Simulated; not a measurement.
# F6PdCu, PBEsol with spin-orbit coupling: a self-consistent calculation at fixed positions

Program: an electronic-structure code (development build), plane waves with its own PAW datasets. The cell is a known structure type with other elements put in, then strained and with its atoms displaced. It was generated, and needn't be a real material.

## Input

Lengths are in Å, energies in eV and positions fractional. Keys for the starting density, mixing and convergence are left out.

```yaml
crystal:
  lattice:
    - [2.443448, 4.159141, 0.032234]
    - [-2.36517, 4.113947, 0.003592]
    - [0.000312, -2.738627, 4.446672]
  atoms:
    - { symbol: F, position: [0.261983, 0.632944, 0.805497] }
    - { symbol: F, position: [0.931652, 0.196884, 0.713686] }
    - { symbol: F, position: [0.596597, 0.963549, 0.791113] }
    - { symbol: F, position: [0.749244, 0.40343, 0.203076] }
    - { symbol: F, position: [0.144162, 0.696437, 0.196547] }
    - { symbol: F, position: [0.364371, 0.073096, 0.209102] }
    - { symbol: Pd, position: [0.001963, 0.040024, 0.018535], spin: 1, spin_axis: [0.50653, 0.8622, 0.00668] }
    - { symbol: Cu, position: [0.485525, 0.509264, 0.51543], spin: 1, spin_axis: [0.50653, 0.8622, 0.00668] }
kpoints:
  mp_grid: { grid: [5, 5, 4], shift: [0.0, 0.0, 0.5] }
magnetization:
  noncollinear: true
  spin_orbit: true
scf:
  occupations: { method: fermi_dirac, width: 0.0107 }
hamiltonian:
  pseudopotentials: { kind: paw_fr }
  xc: pbesol
basis:
  ecutwfc: 420
```

## Result

- Free energy: -18291.2755 eV per cell, -2286.4094 eV per atom (its zero depends on the PAW datasets)
- Energy extrapolated to zero smearing: -18291.2745 eV per cell
- Valence electrons: 79
- k-points at the start of the run: 100
- Spin: spinor wavefunctions
- Total spin moment of the cell: about (0.5, 0.8, 0.2) μB

Electrons near each atom are the smooth valence density's integral over a sphere (radii in Å: F 0.96, Pd 1.40, Cu 1.40). The spheres may overlap, only waves up to 11 Å⁻¹ are summed, and the values aren't ionic charges. The spin moments are the program's own, under a smooth weight round each atom that overlaps its neighbours', so an atom can show some of a neighbour's spin and they needn't add up to the total.

| Atom | Electrons | Spin moment (x, y, z), μB |
|---|---|---|
| F 1 | 6.76 | 0.04, 0.06, 0.02 |
| F 2 | 6.70 | 0.04, 0.06, 0.01 |
| F 3 | 6.71 | 0.03, 0.04, 0.01 |
| F 4 | 6.85 | 0.04, 0.06, 0.01 |
| F 5 | 6.71 | 0.04, 0.07, 0.02 |
| F 6 | 6.95 | 0.03, 0.05, 0.01 |
| Pd 7 | 19.82 | 0.06, 0.09, 0.02 |
| Cu 8 | 18.54 | 0.31, 0.50, 0.13 |

Long-wave Fourier components of the smooth valence density, as its integral over the cell times exp(-iG·r), in electrons:

| h k l | d, Å | Re | Im |
|---|---|---|---|
| 0 0 1 | 4.458 | 5.56 | 0.12 |
| 1 0 0 | 4.016 | -2.60 | -4.96 |
| 1 1 -1 | 3.942 | 1.00 | -3.61 |
| 0 1 0 | 3.934 | -0.60 | -2.61 |
| 1 1 0 | 3.531 | 31.7 | -3.29 |
| 1 0 -1 | 3.528 | 28.2 | 1.13 |
| 0 1 -1 | 3.519 | 27.1 | -2.91 |
| 1 0 1 | 2.632 | 18.9 | -3.25 |
| 0 1 1 | 2.590 | 21.3 | 1.35 |
| 1 1 -2 | 2.590 | 25.5 | 6.05 |
| 2 1 -1 | 2.412 | 8.90 | 1.79 |
| 1 -1 0 | 2.404 | 6.67 | 5.75 |
| 1 2 -1 | 2.373 | 9.59 | -2.51 |
| 1 1 1 | 2.255 | -7.14 | 0.94 |

This state isn't known to be the ground state.
